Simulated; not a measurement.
# Cu10Y2, r2SCAN: a self-consistent calculation at fixed positions

Program: an electronic-structure code (development build), plane waves with its own PAW datasets. The cell is a slab in vacuum. It was generated, and needn't be a real material.

## Input

Lengths are in Å, energies in eV and positions fractional. Keys for the starting density, mixing and convergence are left out.

```yaml
crystal:
  lattice:
    - [4.875173, 0.0, 0.0]
    - [-0.013651, -4.002871, 0.0]
    - [0.0, 0.0, 23.79516522]
  atoms:
    - { symbol: Cu, position: [0.091113, 0.524885, 0.46987725] }
    - { symbol: Cu, position: [0.561702, 0.499662, 0.6320125] }
    - { symbol: Cu, position: [0.330203, 0.435777, 0.3873413] }
    - { symbol: Cu, position: [0.871833, 0.552915, 0.5597157] }
    - { symbol: Cu, position: [0.81473, 0.500168, 0.38258315] }
    - { symbol: Cu, position: [0.3208, 0.440006, 0.56153097] }
    - { symbol: Cu, position: [0.077213, 0.972006, 0.40530337] }
    - { symbol: Cu, position: [0.580609, 0.00678, 0.58646031] }
    - { symbol: Cu, position: [0.630694, 0.934222, 0.35721542] }
    - { symbol: Cu, position: [0.101164, 0.98204, 0.52444797] }
    - { symbol: "Y", position: [0.618062, 0.046509, 0.46809479] }
    - { symbol: "Y", position: [0.009761, 0.965803, 0.64278458] }
kpoints:
  mp_grid: { grid: [4, 5, 1], shift: [0.5, 0.5, 0.0] }
magnetization:
  spin_polarized: false
scf:
  occupations: { method: fermi_dirac }
  lower_state_search: "off"
hamiltonian:
  pseudopotentials: { kind: paw }
  xc: r2scan
efield:
  axis: 3
  dipole_correction: true
  amplitude: 0.127
basis:
  ecutwfc: 500
```

## Result

- Free energy: -74028.0098 eV per cell, -6169.0008 eV per atom (its zero depends on the PAW datasets)
- Energy extrapolated to zero smearing: -74027.9277 eV per cell
- Valence electrons: 212
- k-points at the start of the run: 10
- Spin: not polarised

Electrons near each atom are the smooth valence density's integral over a sphere (radii in Å: Cu 1.40, Y 1.40). The spheres may overlap, only waves up to 11 Å⁻¹ are summed, and the values aren't ionic charges.

| Atom | Electrons |
|---|---|
| Cu 1 | 19.03 |
| Cu 2 | 19.06 |
| Cu 3 | 18.81 |
| Cu 4 | 19.14 |
| Cu 5 | 19.09 |
| Cu 6 | 19.30 |
| Cu 7 | 18.90 |
| Cu 8 | 19.13 |
| Cu 9 | 18.82 |
| Cu 10 | 19.09 |
| Y 11 | 8.94 |
| Y 12 | 8.90 |

Long-wave Fourier components of the smooth valence density, as its integral over the cell times exp(-iG·r), in electrons:

| h k l | d, Å | Re | Im |
|---|---|---|---|
| 0 0 1 | 23.795 | -175 | -7.01 |
| 0 0 2 | 11.898 | 83.8 | 6.84 |
| 0 0 3 | 7.932 | 10.2 | 3.73 |
| 0 0 4 | 5.949 | -63.1 | -21.4 |
| 1 0 0 | 4.875 | 5.68 | 2.44 |
| 1 0 1 | 4.776 | -12.0 | -5.83 |
| 1 0 -1 | 4.776 | -11.1 | 13.9 |
| 0 0 5 | 4.759 | 61.9 | 37.5 |
| 1 0 2 | 4.511 | 28.2 | 0.21 |
| 1 0 -2 | 4.511 | 21.0 | -36.8 |
| 1 0 3 | 4.153 | -43.8 | 5.99 |
| 1 0 -3 | 4.153 | -26.4 | 51.6 |
| 0 1 0 | 4.003 | -17.4 | 5.39 |
| 0 0 6 | 3.966 | -26.4 | -42.6 |

This state isn't known to be the ground state.
